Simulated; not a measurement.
# HgSr2N, a composed functional: a self-consistent calculation at fixed positions

Program: an electronic-structure code (development build), plane waves with its own PAW datasets. The cell is a known structure type with other elements put in, at an estimated volume. It was generated, and needn't be a real material.

## Input

Lengths are in Å, energies in eV and positions fractional. Keys for the starting density, mixing and convergence are left out.

```yaml
crystal:
  lattice:
    - [1.914725, 3.316399, 0.0]
    - [-1.914725, 3.316399, 0.0]
    - [-1.914725, 1.105463, 7.357149]
  atoms:
    - { symbol: Hg, position: [0.0, 0.0, 0.0] }
    - { symbol: Sr, position: [0.2764, 0.4472, 0.8292] }
    - { symbol: Sr, position: [0.7236, 0.5528, 0.1708] }
    - { symbol: "N", position: [0.5, 0.0, 0.5] }
kpoints:
  mp_grid: { grid: [3, 3, 1], shift: [0, 0, 0] }
magnetization:
  spin_polarized: false
scf:
  occupations: { method: fermi_dirac }
hamiltonian:
  pseudopotentials: { kind: paw }
  xc: { preset: r2scan0, exx: 0.124 }
basis:
  ecutwfc: 500
```

## Result

The hybrid ran on the mesh above. Its free energy and density were then corrected to a 6×6×3 mesh, by adding the change that an r2SCAN run showed between the two meshes.

- Free energy: -21310.4987 eV per cell, -5327.6247 eV per atom (its zero depends on the PAW datasets)
- Valence electrons: 45
- k-points at the start of the run: 4
- Spin: not polarised

Electrons near each atom are the smooth valence density's integral over a sphere (radii in Å: Hg 1.40, Sr 1.40, N 1.02). The spheres may overlap, only waves up to 11 Å⁻¹ are summed, and the values aren't ionic charges.

| Atom | Electrons |
|---|---|
| Hg 1 | 19.37 |
| Sr 2 | 8.51 |
| Sr 3 | 8.51 |
| N 4 | 4.25 |

Long-wave Fourier components of the smooth valence density, as its integral over the cell times exp(-iG·r), in electrons:

| h k l | d, Å | Re | Im |
|---|---|---|---|
| 0 0 1 | 7.357 | 21.5 | 0.00 |
| 0 0 2 | 3.679 | 12.4 | 0.00 |
| 0 1 1 | 3.280 | 7.96 | 0.00 |
| 1 1 0 | 3.280 | 8.03 | 0.00 |
| 1 0 0 | 3.280 | 8.03 | 0.00 |
| 0 1 0 | 3.176 | 7.27 | 0.00 |
| 1 1 1 | 3.176 | 7.19 | 0.00 |
| 1 0 -1 | 3.176 | 7.19 | 0.00 |
| 1 1 -1 | 2.842 | 21.8 | 0.00 |
| 0 1 2 | 2.842 | 21.9 | 0.00 |
| 1 0 1 | 2.842 | 21.8 | 0.00 |
| 0 1 -1 | 2.651 | 2.43 | 0.00 |
| 1 1 2 | 2.651 | 2.49 | 0.00 |
| 1 0 -2 | 2.651 | 2.49 | 0.00 |

This state isn't known to be the ground state.
